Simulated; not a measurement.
# Mg8S7, PBE: a self-consistent calculation at fixed positions

Program: an electronic-structure code (development build), plane waves with its own PAW datasets. The cell is a crystal's, with a point defect. It was generated, and needn't be a real material.

## Input

Lengths are in Å, energies in eV and positions fractional. Keys for the starting density, mixing and convergence are left out.

```yaml
crystal:
  lattice:
    - [0.0, 5.19495177, 5.19495177]
    - [5.19495177, 0.0, 5.19495177]
    - [5.19495177, 5.19495177, 0.0]
  atoms:
    - { symbol: Mg, position: [0.0, 0.0, 0.0] }
    - { symbol: Mg, position: [0.012011169, 0.012011169, 0.487988831], spin: 0.1667 }
    - { symbol: Mg, position: [0.012011169, 0.487988831, 0.012011169], spin: 0.1667 }
    - { symbol: Mg, position: [0.012011169, 0.487988831, 0.487988831], spin: 0.1667 }
    - { symbol: Mg, position: [0.487988831, 0.012011169, 0.012011169], spin: 0.1667 }
    - { symbol: Mg, position: [0.487988831, 0.012011169, 0.487988831], spin: 0.1667 }
    - { symbol: Mg, position: [0.487988831, 0.487988831, 0.012011169], spin: 0.1667 }
    - { symbol: Mg, position: [0.5, 0.5, 0.5] }
    - { symbol: S, position: [0.25, 0.25, 0.25] }
    - { symbol: S, position: [0.25, 0.25, 0.75] }
    - { symbol: S, position: [0.25, 0.75, 0.25] }
    - { symbol: S, position: [0.25, 0.75, 0.75] }
    - { symbol: S, position: [0.75, 0.25, 0.25] }
    - { symbol: S, position: [0.75, 0.25, 0.75] }
    - { symbol: S, position: [0.75, 0.75, 0.25] }
kpoints:
  mp_grid: { grid: [3, 3, 3], shift: [0.0, 0.0, 0.0] }
magnetization:
  spin_polarized: true
scf:
  occupations: { method: fermi_dirac }
hamiltonian:
  pseudopotentials: { kind: paw }
  xc: pbe
basis:
  ecutwfc: 420
total_charge: 1
```

## Result

- Free energy: -21731.4560 eV per cell, -1448.7637 eV per atom (its zero depends on the PAW datasets)
- Energy extrapolated to zero smearing: -21731.4401 eV per cell
- Valence electrons: 121
- k-points at the start of the run: 4
- Spin: collinear, with every site's spin moment under 0.01 μB

Electrons near each atom are the smooth valence density's integral over a sphere (radii in Å: Mg 1.40, S 1.32). The spheres may overlap, only waves up to 11 Å⁻¹ are summed, and the values aren't ionic charges.

| Atom | Electrons |
|---|---|
| Mg 1 | 8.95 |
| Mg 2 | 8.92 |
| Mg 3 | 8.92 |
| Mg 4 | 8.92 |
| Mg 5 | 8.92 |
| Mg 6 | 8.92 |
| Mg 7 | 8.92 |
| Mg 8 | 8.95 |
| S 9 | 5.57 |
| S 10 | 5.44 |
| S 11 | 5.44 |
| S 12 | 5.44 |
| S 13 | 5.44 |
| S 14 | 5.44 |
| S 15 | 5.44 |

Long-wave Fourier components of the smooth valence density, as its integral over the cell times exp(-iG·r), in electrons:

| h k l | d, Å | Re | Im |
|---|---|---|---|
| 0 0 1 | 5.999 | 0.00 | -8.98 |
| 0 1 0 | 5.999 | 0.00 | -8.98 |
| 1 0 0 | 5.999 | 0.00 | -8.98 |
| 1 1 1 | 5.999 | 0.00 | 8.98 |
| 0 1 1 | 5.195 | 4.58 | 0.00 |
| 1 0 1 | 5.195 | 4.58 | 0.00 |
| 1 1 0 | 5.195 | 4.58 | 0.00 |
| 0 1 -1 | 3.673 | -3.20 | 0.00 |
| 1 0 -1 | 3.673 | -3.20 | 0.00 |
| 1 1 2 | 3.673 | -3.20 | 0.00 |
| 1 2 1 | 3.673 | -3.20 | 0.00 |
| 1 -1 0 | 3.673 | -3.20 | 0.00 |
| 2 1 1 | 3.673 | -3.20 | 0.00 |
| 0 1 2 | 3.133 | 0.00 | 1.83 |

This state isn't known to be the ground state.
